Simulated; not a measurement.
# ReBr6K2, a composed functional: a self-consistent calculation at fixed positions

Program: an electronic-structure code (development build), plane waves with its own PAW datasets. The cell is a slab in vacuum. It was generated, and needn't be a real material.

## Input

Lengths are in Å, energies in eV and positions fractional. Keys for the starting density, mixing and convergence are left out.

```yaml
crystal:
  lattice:
    - [7.288231, 0.0, 0.0]
    - [-0.064408, 10.12477, 0.0]
    - [0.0, 0.0, 18.98372013]
  atoms:
    - { symbol: Re, position: [0.111008, 0.121223, 0.44775207] }
    - { symbol: Br, position: [0.881692, 0.61204, 0.54571527] }
    - { symbol: Br, position: [0.127504, 0.373544, 0.44835947] }
    - { symbol: Br, position: [0.885933, 0.132934, 0.53382617] }
    - { symbol: Br, position: [0.119818, 0.869558, 0.45213289] }
    - { symbol: Br, position: [0.323263, 0.108611, 0.54393868] }
    - { symbol: Br, position: [0.403903, 0.637108, 0.55224793] }
    - { symbol: K, position: [0.617158, 0.36016, 0.45138662] }
    - { symbol: K, position: [0.603417, 0.870576, 0.46207917] }
kpoints:
  mp_grid: { grid: [3, 2, 1], shift: [0.5, 0.5, 0.0] }
magnetization:
  spin_polarized: false
scf:
  occupations: { method: fermi_dirac }
  lower_state_search: "off"
hamiltonian:
  pseudopotentials: { kind: paw }
  xc: { exchange: r2scan, correlation: pbesol }
efield:
  axis: 3
  dipole_correction: true
  amplitude: -0.206
basis:
  ecutwfc: 500
```

## Result

- Free energy: -30783.2979 eV per cell, -3420.3664 eV per atom (its zero depends on the PAW datasets)
- Energy extrapolated to zero smearing: -30783.1325 eV per cell
- Valence electrons: 75
- k-points at the start of the run: 3
- Spin: not polarised

Electrons near each atom are the smooth valence density's integral over a sphere (radii in Å: Re 1.40, Br 1.40, K 1.40). The spheres may overlap, only waves up to 11 Å⁻¹ are summed, and the values aren't ionic charges.

| Atom | Electrons |
|---|---|
| Re 1 | 13.53 |
| Br 2 | 5.94 |
| Br 3 | 6.08 |
| Br 4 | 6.24 |
| Br 5 | 6.09 |
| Br 6 | 6.18 |
| Br 7 | 5.97 |
| K 8 | 7.78 |
| K 9 | 7.79 |

Long-wave Fourier components of the smooth valence density, as the integral over the cell of the density times exp(-iG·r), in electrons:

| h k l | d, Å | Re | Im |
|---|---|---|---|
| 0 0 1 | 18.984 | -70.4 | -5.79 |
| 0 1 0 | 10.125 | 10.3 | -9.34 |
| 0 0 2 | 9.492 | 57.6 | 10.6 |
| 0 1 1 | 8.934 | -14.2 | 5.37 |
| 0 1 -1 | 8.934 | -5.60 | 12.1 |
| 1 0 0 | 7.288 | 8.47 | -8.17 |
| 0 1 2 | 6.925 | 16.4 | -1.07 |
| 0 1 -2 | 6.925 | 1.17 | -13.2 |
| 1 0 1 | 6.804 | -9.92 | 4.30 |
| 1 0 -1 | 6.804 | -5.56 | 10.3 |
| 0 0 3 | 6.328 | -40.0 | -13.7 |
| 1 -1 0 | 5.933 | 12.8 | 0.91 |
| 1 1 0 | 5.897 | 1.64 | -16.9 |
| 1 0 2 | 5.781 | 9.58 | 0.11 |

This state isn't known to be the ground state.
